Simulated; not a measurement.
# Ga2N, a composed functional: a self-consistent calculation at fixed positions

Program: an electronic-structure code (development build), plane waves with its own PAW datasets. The cell is a crystal's, with a point defect. It was generated, and needn't be a real material.

## Input

Lengths are in Å, energies in eV and positions fractional. Keys for the starting density, mixing and convergence are left out.

```yaml
crystal:
  lattice:
    - [3.28681, 0.011226, 0.005447]
    - [-1.633683, 2.815154, -0.018671]
    - [0.008871, -0.029991, 5.325045]
  atoms:
    - { symbol: Ga, position: [0.646672, 0.303746, 0.584084] }
    - { symbol: Ga, position: [0.362256, 0.695785, 0.089711] }
    - { symbol: "N", position: [0.663642, 0.306457, 0.964009] }
kpoints:
  mp_grid: { grid: [6, 6, 4], shift: [0.5, 0.5, 0.0] }
magnetization:
  spin_polarized: false
scf:
  occupations: { method: fermi_dirac }
  lower_state_search: "off"
hamiltonian:
  pseudopotentials: { kind: paw }
  xc: { exchange: r2scan, correlation: pbesol }
basis:
  ecutwfc: 500
```

## Result

- Free energy: -7976.6217 eV per cell, -2658.8739 eV per atom (its zero depends on the PAW datasets)
- Energy extrapolated to zero smearing: -7976.6122 eV per cell
- Valence electrons: 31
- k-points at the start of the run: 72
- Spin: not polarised

Electrons near each atom are the smooth valence density's integral over a sphere (radii in Å: Ga 1.40, N 1.02). The spheres may overlap, only waves up to 11 Å⁻¹ are summed, and the values aren't ionic charges.

| Atom | Electrons |
|---|---|
| Ga 1 | 11.87 |
| Ga 2 | 12.34 |
| N 3 | 4.95 |

Long-wave Fourier components of the smooth valence density, as its integral over the cell times exp(-iG·r), in electrons:

| h k l | d, Å | Re | Im |
|---|---|---|---|
| 0 0 1 | 5.325 | 4.05 | 0.64 |
| 1 0 0 | 2.848 | -12.7 | 3.18 |
| 1 -1 0 | 2.831 | -11.3 | -2.34 |
| 0 1 0 | 2.821 | -6.97 | -3.15 |
| 0 0 2 | 2.662 | 10.8 | -13.5 |
| 1 0 -1 | 2.514 | 5.48 | -8.45 |
| 1 -1 1 | 2.509 | 6.36 | 9.13 |
| 1 0 1 | 2.509 | -8.81 | -8.35 |
| 0 1 -1 | 2.504 | -9.52 | 10.5 |
| 1 -1 -1 | 2.491 | -8.99 | 10.0 |
| 0 1 1 | 2.481 | 7.59 | 10.3 |
| 1 -1 2 | 1.948 | -3.34 | 4.25 |
| 1 0 -2 | 1.948 | -4.13 | -5.25 |
| 0 1 -2 | 1.947 | -3.75 | -5.77 |

This state isn't known to be the ground state.
